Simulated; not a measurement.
# Ga12Y2, r2SCAN: a self-consistent calculation at fixed positions

Program: an electronic-structure code (development build), plane waves with its own PAW datasets. The cell is a slab in vacuum. It was generated, and needn't be a real material.

## Input

Lengths are in Å, energies in eV and positions fractional. Keys for the starting density, mixing and convergence are left out.

```yaml
crystal:
  lattice:
    - [5.969327, 0.0, 0.0]
    - [-0.011638, 5.820259, 0.0]
    - [0.0, 0.0, 18.467129]
  atoms:
    - { symbol: Ga, position: [0.009309, 0.9797, 0.273081] }
    - { symbol: Ga, position: [0.991596, 0.97786, 0.140609] }
    - { symbol: Ga, position: [0.524033, 0.512725, 0.138308] }
    - { symbol: Ga, position: [0.517925, 0.498327, 0.27198] }
    - { symbol: Ga, position: [0.693263, 0.179175, 0.334563] }
    - { symbol: Ga, position: [0.833709, 0.64621, 0.342201] }
    - { symbol: Ga, position: [0.341813, 0.783836, 0.342091] }
    - { symbol: Ga, position: [0.21683, 0.314311, 0.344464] }
    - { symbol: Ga, position: [0.709464, 0.818644, 0.073503] }
    - { symbol: Ga, position: [0.797052, 0.310872, 0.060945] }
    - { symbol: Ga, position: [0.308153, 0.179799, 0.067594] }
    - { symbol: Ga, position: [0.231734, 0.669225, 0.05766] }
    - { symbol: "Y", position: [0.999972, 0.503478, 0.198833] }
    - { symbol: "Y", position: [0.515986, 0.975476, 0.20031] }
kpoints:
  mp_grid: { grid: [3, 3, 1], shift: [0.5, 0.5, 0.0] }
magnetization:
  spin_polarized: false
scf:
  occupations: { method: fermi_dirac }
  lower_state_search: "off"
hamiltonian:
  pseudopotentials: { kind: paw }
  xc: r2scan
basis:
  ecutwfc: 500
```

## Result

- Free energy: -53200.3688 eV per cell, -3800.0263 eV per atom (its zero depends on the PAW datasets)
- Energy extrapolated to zero smearing: -53200.2112 eV per cell
- Valence electrons: 178
- k-points at the start of the run: 5
- Spin: not polarised

Electrons near each atom are the smooth valence density's integral over a sphere (radii in Å: Ga 1.40, Y 1.40). The spheres may overlap, only waves up to 11 Å⁻¹ are summed, and the values aren't ionic charges.

| Atom | Electrons |
|---|---|
| Ga 1 | 12.29 |
| Ga 2 | 12.38 |
| Ga 3 | 12.44 |
| Ga 4 | 12.51 |
| Ga 5 | 12.01 |
| Ga 6 | 11.98 |
| Ga 7 | 11.98 |
| Ga 8 | 11.89 |
| Ga 9 | 12.14 |
| Ga 10 | 11.89 |
| Ga 11 | 11.88 |
| Ga 12 | 11.86 |
| Y 13 | 8.88 |
| Y 14 | 8.92 |

Long-wave Fourier components of the smooth valence density, as its integral over the cell times exp(-iG·r), in electrons:

| h k l | d, Å | Re | Im |
|---|---|---|---|
| 0 0 1 | 18.467 | 38.8 | -129 |
| 0 0 2 | 9.234 | -31.0 | -20.2 |
| 0 0 3 | 6.156 | 36.7 | -30.0 |
| 1 0 0 | 5.969 | -4.32 | 3.67 |
| 0 1 0 | 5.820 | -4.56 | 4.29 |
| 1 0 1 | 5.680 | 2.99 | 5.00 |
| 1 0 -1 | 5.680 | -5.16 | -0.88 |
| 0 1 1 | 5.551 | 5.76 | 4.10 |
| 0 1 -1 | 5.551 | -2.26 | -1.54 |
| 1 0 2 | 5.013 | 4.10 | -3.36 |
| 1 0 -2 | 5.013 | -4.22 | -4.20 |
| 0 1 2 | 4.924 | 2.68 | -7.07 |
| 0 1 -2 | 4.924 | -3.07 | 1.51 |
| 0 0 4 | 4.617 | -28.3 | -65.0 |

This state isn't known to be the ground state.
